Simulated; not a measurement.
# Sr2MnO4, r2SCAN +U: a self-consistent calculation at fixed positions

Program: an electronic-structure code (development build), plane waves with its own PAW datasets. The cell is a known structure type with other elements put in, at an estimated volume. It was generated, and needn't be a real material.

## Input

Lengths are in Å, energies in eV and positions fractional. Keys for the starting density, mixing and convergence are left out.

```yaml
crystal:
  lattice:
    - [0.0, 3.838226, 0.0]
    - [3.838226, 0.0, 0.0]
    - [1.919113, 1.919113, -6.308991]
  atoms:
    - { symbol: Sr, position: [0.3525, 0.3525, 0.295] }
    - { symbol: Sr, position: [0.6475, 0.6475, 0.705] }
    - { symbol: Mn, position: [0.0, 0.0, 0.0] }
    - { symbol: O, position: [0.5, 0.0, 0.0] }
    - { symbol: O, position: [0.0, 0.5, 0.0] }
    - { symbol: O, position: [0.1624, 0.1624, 0.6752] }
    - { symbol: O, position: [0.8376, 0.8376, 0.3248] }
kpoints:
  mp_grid: { grid: [5, 5, 3], shift: [0.0, 0.0, 0.0] }
magnetization:
  spin_polarized: true
scf:
  occupations: { method: fermi_dirac }
hamiltonian:
  pseudopotentials: { kind: paw }
  xc: r2scan
  hubbard:
    projectors: all-electron-ortho-atomic
    sites: [{ species: Mn, l: d, u_eff: 2.4 }]
    double_counting: amf
basis:
  ecutwfc: 500
```

## Result

- Free energy: -13297.7940 eV per cell, -1899.6849 eV per atom (its zero depends on the PAW datasets)
- Energy extrapolated to zero smearing: -13297.7936 eV per cell
- Valence electrons: 59
- k-points at the start of the run: 24
- Spin: collinear
- Total spin moment of the cell: about 3.0 μB

Electrons near each atom are the smooth valence density's integral over a sphere (radii in Å: Sr 1.40, Mn 1.40, O 0.95). The spheres may overlap, only waves up to 11 Å⁻¹ are summed, and the values aren't ionic charges. The spin moments are the program's own, from other spheres that don't overlap.

| Atom | Electrons | Spin moment, μB |
|---|---|---|
| Sr 1 | 8.10 | 0.00 |
| Sr 2 | 8.10 | 0.00 |
| Mn 3 | 15.26 | 2.26 |
| O 4 | 5.76 | 0.15 |
| O 5 | 5.76 | 0.15 |
| O 6 | 5.65 | 0.06 |
| O 7 | 5.65 | 0.06 |

Eigenvalues of the Hubbard occupation matrices (spin up; spin down):

- Mn 3 3d: 0.34 0.41 0.99 0.99 0.99; 0.17 0.17 0.18 0.35 0.41

Long-wave Fourier components of the smooth valence density, as its integral over the cell times exp(-iG·r), in electrons:

| h k l | d, Å | Re | Im |
|---|---|---|---|
| 0 0 1 | 6.309 | 15.1 | 0.00 |
| 0 1 0 | 3.672 | 9.64 | 0.00 |
| 0 1 1 | 3.672 | 9.64 | 0.00 |
| 1 0 0 | 3.672 | 9.64 | 0.00 |
| 1 0 1 | 3.672 | 9.64 | 0.00 |
| 0 0 2 | 3.155 | 5.77 | 0.00 |
| 0 1 2 | 2.835 | 9.12 | 0.00 |
| 0 1 -1 | 2.835 | 9.12 | 0.00 |
| 1 0 2 | 2.835 | 9.12 | 0.00 |
| 1 0 -1 | 2.835 | 9.12 | 0.00 |
| 1 1 1 | 2.714 | 17.8 | 0.00 |
| 1 -1 0 | 2.714 | 17.8 | 0.00 |
| 1 1 0 | 2.493 | -4.53 | 0.00 |
| 1 1 2 | 2.493 | -4.53 | 0.00 |

This state isn't known to be the ground state.
